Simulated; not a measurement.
# Ba3In2Br2O5, a composed functional: a self-consistent calculation at fixed positions

Program: an electronic-structure code (development build), plane waves with its own PAW datasets. The cell is a known structure type with other elements put in, at an estimated volume, with no exact symmetry. It was generated, and needn't be a real material.

## Input

Lengths are in Å, energies in eV and positions fractional. Keys for the starting density, mixing and convergence are left out.

```yaml
crystal:
  lattice:
    - [-0.09981067, 4.04398982, -0.0335567]
    - [4.28884864, -0.09981067, 0.0074759]
    - [2.07180497, 2.07405181, -12.86390112]
  atoms:
    - { symbol: Ba, position: [0.469928, 0.496595, 0.003088] }
    - { symbol: Ba, position: [0.344346, 0.330406, 0.309882] }
    - { symbol: Ba, position: [0.647502, 0.635455, 0.697262] }
    - { symbol: In, position: [0.078163, 0.084779, 0.838747] }
    - { symbol: In, position: [0.934188, 0.935104, 0.151852] }
    - { symbol: Br, position: [0.227804, 0.207611, 0.583759] }
    - { symbol: Br, position: [0.786834, 0.786176, 0.413713] }
    - { symbol: O, position: [0.615192, 0.077003, 0.822105] }
    - { symbol: O, position: [0.134616, 0.579994, 0.819491] }
    - { symbol: O, position: [0.407058, 0.925192, 0.171737] }
    - { symbol: O, position: [0.900644, 0.420396, 0.178524] }
    - { symbol: O, position: [0.989919, 0.986942, 0.999424] }
kpoints:
  mp_grid: { grid: [5, 4, 2], shift: [0.5, 0.5, 0.5] }
magnetization:
  spin_polarized: false
scf:
  occupations: { method: fermi_dirac, width: 0.054 }
  lower_state_search: "off"
hamiltonian:
  pseudopotentials: { kind: paw }
  xc: { exchange: { rpw86: 0.36, rpbe: 0.64 }, correlation: pbe }
basis:
  ecutwfc: 420
```

## Result

- Free energy: -37632.0393 eV per cell, -3136.0033 eV per atom (its zero depends on the PAW datasets)
- Energy extrapolated to zero smearing: -37632.0393 eV per cell
- Valence electrons: 100
- k-points at the start of the run: 20
- Spin: not polarised

Electrons near each atom are the smooth valence density's integral over a sphere (radii in Å: Ba 1.40, In 1.40, Br 1.40, O 0.95). The spheres may overlap, only waves up to 11 Å⁻¹ are summed, and the values aren't ionic charges.

| Atom | Electrons |
|---|---|
| Ba 1 | 7.37 |
| Ba 2 | 7.44 |
| Ba 3 | 7.49 |
| In 4 | 11.94 |
| In 5 | 11.99 |
| Br 6 | 6.16 |
| Br 7 | 6.17 |
| O 8 | 5.76 |
| O 9 | 5.71 |
| O 10 | 5.74 |
| O 11 | 5.68 |
| O 12 | 5.75 |

Long-wave Fourier components of the smooth valence density, as its integral over the cell times exp(-iG·r), in electrons:

| h k l | d, Å | Re | Im |
|---|---|---|---|
| 0 0 1 | 12.850 | 21.6 | 0.43 |
| 0 0 2 | 6.425 | -15.2 | -0.55 |
| 0 0 3 | 4.283 | -18.5 | -3.39 |
| 0 1 0 | 4.229 | 12.6 | -1.42 |
| 0 1 1 | 4.225 | 12.5 | -0.51 |
| 1 0 1 | 4.001 | 13.1 | -1.37 |
| 1 0 0 | 3.981 | 11.5 | -1.77 |
| 0 1 -1 | 3.837 | 6.60 | 1.20 |
| 0 1 2 | 3.828 | 5.48 | 0.91 |
| 1 0 2 | 3.677 | 4.73 | -0.37 |
| 1 0 -1 | 3.632 | 5.65 | 0.07 |
| 0 1 -2 | 3.296 | -5.14 | 1.79 |
| 0 1 3 | 3.287 | -5.87 | 0.23 |
| 0 0 4 | 3.212 | -9.65 | -2.02 |

This state isn't known to be the ground state.
